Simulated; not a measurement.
# SLu, HSE06: a self-consistent calculation at fixed positions

Program: an electronic-structure code (development build), plane waves with its own PAW datasets. The cell is a known structure type with other elements put in, at an estimated volume. It was generated, and needn't be a real material.

## Input

Lengths are in Å, energies in eV and positions fractional. Keys for the starting density, mixing and convergence are left out.

```yaml
crystal:
  lattice:
    - [0.0, 2.727143, 2.727143]
    - [2.727143, 0.0, 2.727143]
    - [2.727143, 2.727143, 0.0]
  atoms:
    - { symbol: S, position: [0.5, 0.5, 0.5] }
    - { symbol: Lu, position: [0.0, 0.0, 0.0] }
kpoints:
  mp_grid: { grid: [3, 3, 3], shift: [0, 0, 0] }
magnetization:
  spin_polarized: false
scf:
  occupations: { method: gaussian, width: 0.0959 }
hamiltonian:
  pseudopotentials: { kind: paw }
  xc: hse06
basis:
  ecutwfc: 420
```

## Result

The hybrid ran on the mesh above. Its free energy and density were then corrected to a 6×6×6 mesh, by adding the change that a PBE run showed between the two meshes.

- Free energy: -15638.6232 eV per cell, -7819.3116 eV per atom (its zero depends on the PAW datasets)
- Valence electrons: 31
- k-points at the start of the run: 4
- Spin: not polarised

Electrons near each atom are the smooth valence density's integral over a sphere (radii in Å: S 1.32, Lu 1.40). The spheres may overlap, only waves up to 11 Å⁻¹ are summed, and the values aren't ionic charges.

| Atom | Electrons |
|---|---|
| S 1 | 5.53 |
| Lu 2 | 22.93 |

Long-wave Fourier components of the smooth valence density, as its integral over the cell times exp(-iG·r), in electrons:

| h k l | d, Å | Re | Im |
|---|---|---|---|
| 0 0 1 | 3.149 | 14.8 | 0.00 |
| 0 1 0 | 3.149 | 14.8 | 0.00 |
| 1 0 0 | 3.149 | 14.8 | 0.00 |
| 1 1 1 | 3.149 | 14.8 | 0.00 |
| 0 1 1 | 2.727 | 18.4 | 0.00 |
| 1 0 1 | 2.727 | 18.4 | 0.00 |
| 1 1 0 | 2.727 | 18.4 | 0.00 |
| 0 1 -1 | 1.928 | 12.7 | 0.00 |
| 1 0 -1 | 1.928 | 12.7 | 0.00 |
| 1 1 2 | 1.928 | 12.7 | 0.00 |
| 1 2 1 | 1.928 | 12.7 | 0.00 |
| 1 -1 0 | 1.928 | 12.7 | 0.00 |
| 2 1 1 | 1.928 | 12.7 | 0.00 |
| 0 1 2 | 1.645 | 9.79 | 0.00 |

This state isn't known to be the ground state.
